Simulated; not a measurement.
# Ga16P15C, PBE: a self-consistent calculation at fixed positions

Program: an electronic-structure code (development build), plane waves with its own PAW datasets. The cell is a crystal's, with a point defect. It was generated, and needn't be a real material.

## Input

Lengths are in Å, energies in eV and positions fractional. Keys for the starting density, mixing and convergence are left out.

```yaml
crystal:
  lattice:
    - [-5.42254927, 5.42254927, 5.42254927]
    - [5.42254927, -5.42254927, 5.42254927]
    - [5.42254927, 5.42254927, -5.42254927]
  atoms:
    - { symbol: Ga, position: [0.0, 0.0, 0.0] }
    - { symbol: Ga, position: [0.0, 0.25, 0.75] }
    - { symbol: Ga, position: [0.0, 0.5, 0.5] }
    - { symbol: Ga, position: [0.0, 0.75, 0.25] }
    - { symbol: Ga, position: [0.25, 0.0, 0.75] }
    - { symbol: Ga, position: [0.25, 0.25, 0.5] }
    - { symbol: Ga, position: [0.25, 0.5, 0.25] }
    - { symbol: Ga, position: [0.25, 0.75, 0.0] }
    - { symbol: Ga, position: [0.5, 0.0, 0.5] }
    - { symbol: Ga, position: [0.5, 0.25, 0.25] }
    - { symbol: Ga, position: [0.5, 0.5, 0.0] }
    - { symbol: Ga, position: [0.5, 0.75, 0.75] }
    - { symbol: Ga, position: [0.75, 0.0, 0.25] }
    - { symbol: Ga, position: [0.75, 0.25, 0.0] }
    - { symbol: Ga, position: [0.75, 0.5, 0.75] }
    - { symbol: Ga, position: [0.75, 0.75, 0.5] }
    - { symbol: P, position: [0.25, 0.25, 0.25] }
    - { symbol: P, position: [0.25, 0.5, 0.0] }
    - { symbol: P, position: [0.25, 0.75, 0.75] }
    - { symbol: P, position: [0.25, 0.0, 0.5] }
    - { symbol: P, position: [0.5, 0.25, 0.0] }
    - { symbol: P, position: [0.5, 0.5, 0.75] }
    - { symbol: P, position: [0.5, 0.75, 0.5] }
    - { symbol: P, position: [0.5, 0.0, 0.25] }
    - { symbol: P, position: [0.75, 0.25, 0.75] }
    - { symbol: P, position: [0.75, 0.5, 0.5] }
    - { symbol: P, position: [0.75, 0.75, 0.25] }
    - { symbol: P, position: [0.75, 0.0, 0.0] }
    - { symbol: P, position: [0.0, 0.25, 0.5] }
    - { symbol: P, position: [0.0, 0.5, 0.25] }
    - { symbol: P, position: [0.0, 0.75, 0.0] }
    - { symbol: C, position: [0.0, 0.0, 0.75], spin: 1.0 }
kpoints:
  mp_grid: { grid: [3, 3, 3], shift: [0.5, 0.5, 0.5] }
magnetization:
  spin_polarized: true
scf:
  occupations: { method: fermi_dirac }
hamiltonian:
  pseudopotentials: { kind: paw }
  xc: pbe
basis:
  ecutwfc: 420
```

## Result

- Free energy: -72123.5473 eV per cell, -2253.8609 eV per atom (its zero depends on the PAW datasets)
- Energy extrapolated to zero smearing: -72123.4518 eV per cell
- Valence electrons: 287
- k-points at the start of the run: 4
- Spin: collinear, with every site's spin moment under 0.01 μB

Electrons near each atom are the smooth valence density's integral over a sphere (radii in Å: Ga 1.40, P 1.39, C 1.06). The spheres may overlap, only waves up to 11 Å⁻¹ are summed, and the values aren't ionic charges.

| Atom | Electrons |
|---|---|
| Ga 1 | 12.19 |
| Ga 2 | 12.19 |
| Ga 3 | 12.34 |
| Ga 4 | 12.34 |
| Ga 5 | 12.19 |
| Ga 6 | 12.34 |
| Ga 7 | 12.34 |
| Ga 8 | 12.34 |
| Ga 9 | 12.34 |
| Ga 10 | 12.34 |
| Ga 11 | 12.34 |
| Ga 12 | 12.34 |
| Ga 13 | 12.34 |
| Ga 14 | 12.34 |
| Ga 15 | 12.34 |
| Ga 16 | 12.19 |
| P 17 | 4.69 |
| P 18 | 4.69 |
| P 19 | 4.69 |
| P 20 | 4.69 |
| P 21 | 4.69 |
| P 22 | 4.70 |
| P 23 | 4.69 |
| P 24 | 4.70 |
| P 25 | 4.69 |
| P 26 | 4.69 |
| P 27 | 4.69 |
| P 28 | 4.69 |
| P 29 | 4.69 |
| P 30 | 4.70 |
| P 31 | 4.69 |
| C 32 | 3.33 |

Long-wave Fourier components of the smooth valence density, as its integral over the cell times exp(-iG·r), in electrons:

| h k l | d, Å | Re | Im |
|---|---|---|---|
| 0 0 1 | 7.669 | 0.00 | -0.51 |
| 0 1 0 | 7.669 | -0.51 | 0.00 |
| 0 1 -1 | 7.669 | 0.00 | 0.51 |
| 1 0 0 | 7.669 | -0.51 | 0.00 |
| 1 0 -1 | 7.669 | 0.00 | 0.51 |
| 1 -1 0 | 7.669 | -0.51 | 0.00 |
| 1 1 -1 | 5.423 | 0.00 | 0.17 |
| 1 -1 1 | 5.423 | 0.00 | -0.17 |
| 1 -1 -1 | 5.423 | 0.00 | 0.17 |
| 0 1 1 | 4.428 | -0.01 | 0.06 |
| 0 1 -2 | 4.428 | -0.06 | -0.01 |
| 0 2 -1 | 4.428 | -0.01 | -0.06 |
| 1 0 1 | 4.428 | -0.01 | 0.06 |
| 1 0 -2 | 4.428 | -0.06 | -0.01 |

This state isn't known to be the ground state.
